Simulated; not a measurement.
# Cr2Se2, PBE +U: a self-consistent calculation at fixed positions

Program: an electronic-structure code (development build), plane waves with its own PAW datasets. The cell is a known structure type with other elements put in, at an estimated volume. It was generated, and needn't be a real material.

## Input

Lengths are in Å, energies in eV and positions fractional. Keys for the starting density, mixing and convergence are left out.

```yaml
crystal:
  lattice:
    - [2.74919208, 2.74919208, 0.0]
    - [-2.74919208, 2.74919208, 0.0]
    - [0.0, 0.0, 5.49838416]
  atoms:
    - { symbol: Cr, position: [0.0, 0.0, 0.0], spin: -1.0 }
    - { symbol: Cr, position: [0.5, 0.5, 0.5], spin: -1.0 }
    - { symbol: Se, position: [0.0, 0.0, 0.5] }
    - { symbol: Se, position: [0.5, 0.5, 0.0] }
kpoints:
  mp_grid: { grid: [5, 5, 4], shift: [0.0, 0.0, 0.5] }
magnetization:
  spin_polarized: true
scf:
  occupations: { method: fermi_dirac }
hamiltonian:
  pseudopotentials: { kind: paw }
  xc: pbe
  hubbard:
    projectors: all-electron-ortho-atomic
    sites: [{ species: Cr, l: d, u_eff: 2.09 }]
basis:
  ecutwfc: 420
```

## Result

- Free energy: -17692.9981 eV per cell, -4423.2495 eV per atom (its zero depends on the PAW datasets)
- Valence electrons: 60
- Spin: collinear
- Total spin moment of the cell: about -8.0 μB

Electrons near each atom are the smooth valence density's integral over a sphere (radii in Å: Cr 1.40, Se 1.40). The spheres may overlap, only waves up to 11 Å⁻¹ are summed, and the values aren't ionic charges. The spin moments are the program's own, from other spheres that don't overlap.

| Atom | Electrons | Spin moment, μB |
|---|---|---|
| Cr 1 | 12.87 | -3.82 |
| Cr 2 | 12.87 | -3.82 |
| Se 3 | 15.08 | 0.21 |
| Se 4 | 15.08 | 0.21 |

Long-wave Fourier components of the smooth valence density, as the integral over the cell of the density times exp(-iG·r), in electrons:

| h k l | d, Å | Re | Im |
|---|---|---|---|
| 0 1 1 | 3.175 | -3.17 | 0.00 |
| 0 1 -1 | 3.175 | -3.17 | 0.00 |
| 1 0 1 | 3.175 | -3.17 | 0.00 |
| 1 0 -1 | 3.175 | -3.17 | 0.00 |
| 0 0 2 | 2.749 | 38.1 | 0.00 |
| 1 1 0 | 2.749 | 38.2 | 0.00 |
| 1 -1 0 | 2.749 | 38.2 | 0.00 |
| 0 2 0 | 1.944 | 28.2 | 0.00 |
| 1 1 2 | 1.944 | 28.1 | 0.00 |
| 1 1 -2 | 1.944 | 28.1 | 0.00 |
| 1 -1 2 | 1.944 | 28.1 | 0.00 |
| 1 -1 -2 | 1.944 | 28.1 | 0.00 |
| 2 0 0 | 1.944 | 28.2 | 0.00 |
| 0 1 3 | 1.658 | -1.96 | 0.00 |

This state isn't known to be the ground state.
